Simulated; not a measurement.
# Au7Sn2Cs4, r2SCAN: a self-consistent calculation at fixed positions

Program: an electronic-structure code (development build), plane waves with its own PAW datasets. The cell matches entry 6000426 of the Crystallography Open Database, at 0.980 times its volume per atom.

## Input

Lengths are in Å, energies in eV and positions fractional. Keys for the starting density, mixing and convergence are left out.

```yaml
crystal:
  lattice:
    - [6.797079, 0.0, 0.0]
    - [-3.398539, 5.886445, 0.0]
    - [-3.398539, 1.962145, 9.677525]
  atoms:
    - { symbol: Au, position: [0.78747, 0.21253, 0.77031] }
    - { symbol: Au, position: [0.78747, 0.80463, 0.77031] }
    - { symbol: Au, position: [0.19537, 0.21253, 0.77031] }
    - { symbol: Au, position: [0.21253, 0.78747, 0.22969] }
    - { symbol: Au, position: [0.80463, 0.78747, 0.22969] }
    - { symbol: Au, position: [0.21253, 0.19537, 0.22969] }
    - { symbol: Au, position: [0.0, 0.0, 0.0] }
    - { symbol: Sn, position: [0.45008, 0.54992, 0.35024] }
    - { symbol: Sn, position: [0.54992, 0.45008, 0.64976] }
    - { symbol: Cs, position: [0.18684, 0.81316, 0.56052] }
    - { symbol: Cs, position: [0.81316, 0.18684, 0.43948] }
    - { symbol: Cs, position: [0.31482, 0.68518, 0.94446] }
    - { symbol: Cs, position: [0.68518, 0.31482, 0.05554] }
kpoints:
  mp_grid: { grid: [3, 3, 2], shift: [0.0, 0.0, 0.0] }
magnetization:
  spin_polarized: false
scf:
  occupations: { method: fermi_dirac }
  lower_state_search: "off"
hamiltonian:
  pseudopotentials: { kind: paw }
  xc: r2scan
basis:
  ecutwfc: 500
```

## Result

- Free energy: -126970.8913 eV per cell, -9766.9916 eV per atom (its zero depends on the PAW datasets)
- Energy extrapolated to zero smearing: -126970.8465 eV per cell
- Valence electrons: 197
- k-points at the start of the run: 8
- Spin: not polarised

Electrons near each atom are the smooth valence density's integral over a sphere (radii in Å: Au 1.40, Sn 1.40, Cs 1.40). The spheres may overlap, only waves up to 11 Å⁻¹ are summed, and the values aren't ionic charges.

| Atom | Electrons |
|---|---|
| Au 1 | 17.94 |
| Au 2 | 17.94 |
| Au 3 | 17.94 |
| Au 4 | 17.94 |
| Au 5 | 17.94 |
| Au 6 | 17.94 |
| Au 7 | 17.94 |
| Sn 8 | 12.42 |
| Sn 9 | 12.42 |
| Cs 10 | 6.69 |
| Cs 11 | 6.69 |
| Cs 12 | 6.69 |
| Cs 13 | 6.69 |

Long-wave Fourier components of the smooth valence density, as its integral over the cell times exp(-iG·r), in electrons:

| h k l | d, Å | Re | Im |
|---|---|---|---|
| 0 0 1 | 9.678 | 16.6 | 0.00 |
| 1 0 0 | 5.769 | 20.4 | 0.00 |
| 1 -1 -1 | 5.769 | 20.4 | 0.00 |
| 0 1 0 | 5.769 | 20.4 | 0.00 |
| 1 0 -1 | 5.455 | 53.8 | 0.00 |
| 1 -1 0 | 5.455 | 53.8 | 0.00 |
| 0 1 1 | 5.455 | 53.8 | 0.00 |
| 0 0 2 | 4.839 | -65.5 | 0.00 |
| 1 -1 -2 | 4.572 | -6.15 | 0.00 |
| 0 1 -1 | 4.572 | -6.17 | 0.00 |
| 1 0 1 | 4.572 | -6.17 | 0.00 |
| 0 1 2 | 4.134 | -0.50 | 0.00 |
| 1 0 -2 | 4.134 | -0.50 | 0.00 |
| 1 -1 1 | 4.134 | -0.49 | 0.00 |

This state isn't known to be the ground state.
